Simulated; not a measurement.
# Mo2Co6, PBE: a self-consistent calculation at fixed positions

Program: an electronic-structure code (development build), plane waves with its own PAW datasets. The cell is strained, with displaced atoms. It was generated, and needn't be a real material.

## Input

Lengths are in Å, energies in eV and positions fractional. Keys for the starting density, mixing and convergence are left out.

```yaml
crystal:
  lattice:
    - [4.960218, 0.012388, 0.071714]
    - [-2.46938, 4.394856, -3.0e-06]
    - [0.057552, 0.033225, 3.922794]
  atoms:
    - { symbol: Mo, position: [0.332188, 0.68654, 0.228189] }
    - { symbol: Mo, position: [0.67336, 0.329014, 0.763396] }
    - { symbol: Co, position: [0.818526, 0.638372, 0.280026] }
    - { symbol: Co, position: [0.148157, 0.837967, 0.73986] }
    - { symbol: Co, position: [0.344549, 0.165841, 0.204402] }
    - { symbol: Co, position: [0.157061, 0.326054, 0.775261] }
    - { symbol: Co, position: [0.828537, 0.15806, 0.238033] }
    - { symbol: Co, position: [0.646371, 0.814449, 0.734248] }
kpoints:
  mp_grid: { grid: [4, 4, 5], shift: [0.0, 0.5, 0.5] }
magnetization:
  spin_polarized: false
scf:
  occupations: { method: fermi_dirac }
  lower_state_search: "off"
hamiltonian:
  pseudopotentials: { kind: paw }
  xc: pbe
basis:
  ecutwfc: 420
```

## Result

- Free energy: -40667.8099 eV per cell, -5083.4762 eV per atom (its zero depends on the PAW datasets)
- Energy extrapolated to zero smearing: -40667.6744 eV per cell
- Valence electrons: 130
- k-points at the start of the run: 40
- Spin: not polarised

Electrons near each atom are the smooth valence density's integral over a sphere (radii in Å: Mo 1.40, Co 1.39). The spheres may overlap, only waves up to 11 Å⁻¹ are summed, and the values aren't ionic charges.

| Atom | Electrons |
|---|---|
| Mo 1 | 13.30 |
| Mo 2 | 13.45 |
| Co 3 | 17.60 |
| Co 4 | 17.50 |
| Co 5 | 17.66 |
| Co 6 | 17.51 |
| Co 7 | 17.57 |
| Co 8 | 17.56 |

Long-wave Fourier components of the smooth valence density, as its integral over the cell times exp(-iG·r), in electrons:

| h k l | d, Å | Re | Im |
|---|---|---|---|
| 0 1 0 | 4.401 | 3.65 | -0.36 |
| 1 0 0 | 4.329 | 2.86 | 1.93 |
| 1 -1 0 | 4.312 | 2.35 | -2.05 |
| 0 0 1 | 3.921 | 4.51 | 0.66 |
| 1 0 1 | 2.956 | 7.45 | -3.99 |
| 0 1 1 | 2.952 | -7.68 | -8.73 |
| 1 -1 1 | 2.926 | -9.10 | 4.90 |
| 0 1 -1 | 2.904 | 10.3 | -8.94 |
| 1 -1 -1 | 2.876 | 8.65 | -1.99 |
| 1 0 -1 | 2.859 | -11.4 | -9.06 |
| 1 1 0 | 2.530 | -9.52 | -5.21 |
| 1 -2 0 | 2.520 | -9.99 | 1.05 |
| 2 -1 0 | 2.479 | -9.81 | -1.77 |
| 0 2 0 | 2.200 | -35.1 | -2.85 |

This state isn't known to be the ground state.
